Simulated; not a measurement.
# Nd2Pd2P2, PBE: a self-consistent calculation at fixed positions

Program: an electronic-structure code (development build), plane waves with its own PAW datasets. The cell is strained, with displaced atoms. It was generated, and needn't be a real material.

## Input

Lengths are in Å, energies in eV and positions fractional. Keys for the starting density, mixing and convergence are left out.

```yaml
crystal:
  lattice:
    - [2.128177, 3.81809, -0.103168]
    - [-2.155521, 3.833877, -0.055374]
    - [-0.086964, -0.166551, 7.66975]
  atoms:
    - { symbol: Nd, position: [0.005767, 0.00513, 0.502726] }
    - { symbol: Nd, position: [0.005761, 0.991293, 0.993228] }
    - { symbol: Pd, position: [0.678595, 0.673796, 0.763467] }
    - { symbol: Pd, position: [0.324299, 0.338188, 0.268302] }
    - { symbol: P, position: [0.323689, 0.332654, 0.747797] }
    - { symbol: P, position: [0.660224, 0.682143, 0.226687] }
kpoints:
  mp_grid: { grid: [5, 5, 3], shift: [0.0, 0.0, 0.0] }
magnetization:
  spin_polarized: false
scf:
  occupations: { method: fermi_dirac }
  lower_state_search: "off"
hamiltonian:
  pseudopotentials: { kind: paw }
  xc: pbe
basis:
  ecutwfc: 420
```

## Result

- Free energy: -30122.9643 eV per cell, -5020.4941 eV per atom (its zero depends on the PAW datasets)
- Energy extrapolated to zero smearing: -30122.3381 eV per cell
- Valence electrons: 74
- k-points at the start of the run: 38
- Spin: not polarised

Electrons near each atom are the smooth valence density's integral over a sphere (radii in Å: Nd 1.40, Pd 1.40, P 1.39). The spheres may overlap, only waves up to 11 Å⁻¹ are summed, and the values aren't ionic charges.

| Atom | Electrons |
|---|---|
| Nd 1 | 11.49 |
| Nd 2 | 11.51 |
| Pd 3 | 17.43 |
| Pd 4 | 17.38 |
| P 5 | 4.63 |
| P 6 | 4.56 |

Long-wave Fourier components of the smooth valence density, as its integral over the cell times exp(-iG·r), in electrons:

| h k l | d, Å | Re | Im |
|---|---|---|---|
| 0 0 1 | 7.663 | 0.07 | 0.82 |
| 0 0 2 | 3.832 | -15.1 | 4.98 |
| 1 1 0 | 3.823 | -1.50 | 0.29 |
| 0 1 0 | 3.749 | 0.80 | 0.80 |
| 1 0 0 | 3.724 | 1.97 | -0.65 |
| 1 1 -1 | 3.481 | -17.4 | -1.22 |
| 1 0 -1 | 3.404 | 18.8 | 1.77 |
| 0 1 -1 | 3.369 | 18.1 | 2.14 |
| 0 1 1 | 3.367 | -17.8 | 4.25 |
| 1 1 1 | 3.364 | 17.1 | -2.35 |
| 1 0 1 | 3.297 | -18.5 | 3.36 |
| 1 1 -2 | 2.766 | 26.2 | 1.03 |
| 1 0 -2 | 2.726 | 21.2 | 0.84 |
| 0 1 -2 | 2.681 | 21.8 | 1.24 |

This state isn't known to be the ground state.
